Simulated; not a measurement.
# La2Al2O6, PBE: a self-consistent calculation at fixed positions

Program: an electronic-structure code (development build), plane waves with its own PAW datasets. The cell is strained, with displaced atoms. It was generated, and needn't be a real material.

## Input

Lengths are in Å, energies in eV and positions fractional. Keys for the starting density, mixing and convergence are left out.

```yaml
crystal:
  lattice:
    - [2.642418, 1.598087, 4.277406]
    - [-2.72066, 1.637377, 4.311436]
    - [-0.005095, -3.0104, 4.214825]
  atoms:
    - { symbol: La, position: [0.259812, 0.266246, 0.24453] }
    - { symbol: La, position: [0.772662, 0.744678, 0.717389] }
    - { symbol: Al, position: [0.985154, 0.026754, 0.015517] }
    - { symbol: Al, position: [0.499187, 0.501513, 0.496798] }
    - { symbol: O, position: [0.773483, 0.740883, 0.24654] }
    - { symbol: O, position: [0.250797, 0.757996, 0.751188] }
    - { symbol: O, position: [0.744624, 0.23005, 0.775466] }
    - { symbol: O, position: [0.277342, 0.233271, 0.768019] }
    - { symbol: O, position: [0.731618, 0.233722, 0.275283] }
    - { symbol: O, position: [0.248407, 0.746359, 0.250844] }
kpoints:
  mp_grid: { grid: [4, 4, 4], shift: [0.5, 0.5, 0.5] }
magnetization:
  spin_polarized: false
scf:
  occupations: { method: fermi_dirac }
  lower_state_search: "off"
hamiltonian:
  pseudopotentials: { kind: paw }
  xc: pbe
basis:
  ecutwfc: 420
```

## Result

- Free energy: -16996.5807 eV per cell, -1699.6581 eV per atom (its zero depends on the PAW datasets)
- Energy extrapolated to zero smearing: -16996.5807 eV per cell
- Valence electrons: 64
- k-points at the start of the run: 32
- Spin: not polarised

Electrons near each atom are the smooth valence density's integral over a sphere (radii in Å: La 1.40, Al 1.40, O 0.95). The spheres may overlap, only waves up to 11 Å⁻¹ are summed, and the values aren't ionic charges.

| Atom | Electrons |
|---|---|
| La 1 | 8.25 |
| La 2 | 8.26 |
| Al 3 | 4.52 |
| Al 4 | 4.10 |
| O 5 | 5.81 |
| O 6 | 5.78 |
| O 7 | 5.83 |
| O 8 | 5.82 |
| O 9 | 5.90 |
| O 10 | 5.84 |

Long-wave Fourier components of the smooth valence density, as the integral over the cell of the density times exp(-iG·r), in electrons:

| h k l | d, Å | Re | Im |
|---|---|---|---|
| 0 1 0 | 4.426 | 0.72 | -0.05 |
| 1 0 0 | 4.347 | -0.38 | 0.01 |
| 0 0 1 | 4.303 | -0.36 | -0.27 |
| 1 1 1 | 4.266 | 1.64 | -0.12 |
| 1 1 0 | 3.812 | 0.89 | 4.09 |
| 0 1 1 | 3.729 | 1.15 | -0.34 |
| 1 0 1 | 3.721 | 0.83 | -1.90 |
| 0 1 -1 | 2.690 | -1.25 | -2.54 |
| 1 -1 0 | 2.681 | -1.66 | -2.14 |
| 1 2 1 | 2.675 | -1.43 | 0.45 |
| 1 0 -1 | 2.657 | -1.50 | -0.66 |
| 2 1 1 | 2.637 | -1.27 | 1.74 |
| 1 1 2 | 2.590 | -1.94 | 0.45 |
| 1 2 0 | 2.314 | 2.55 | 0.17 |

This state isn't known to be the ground state.
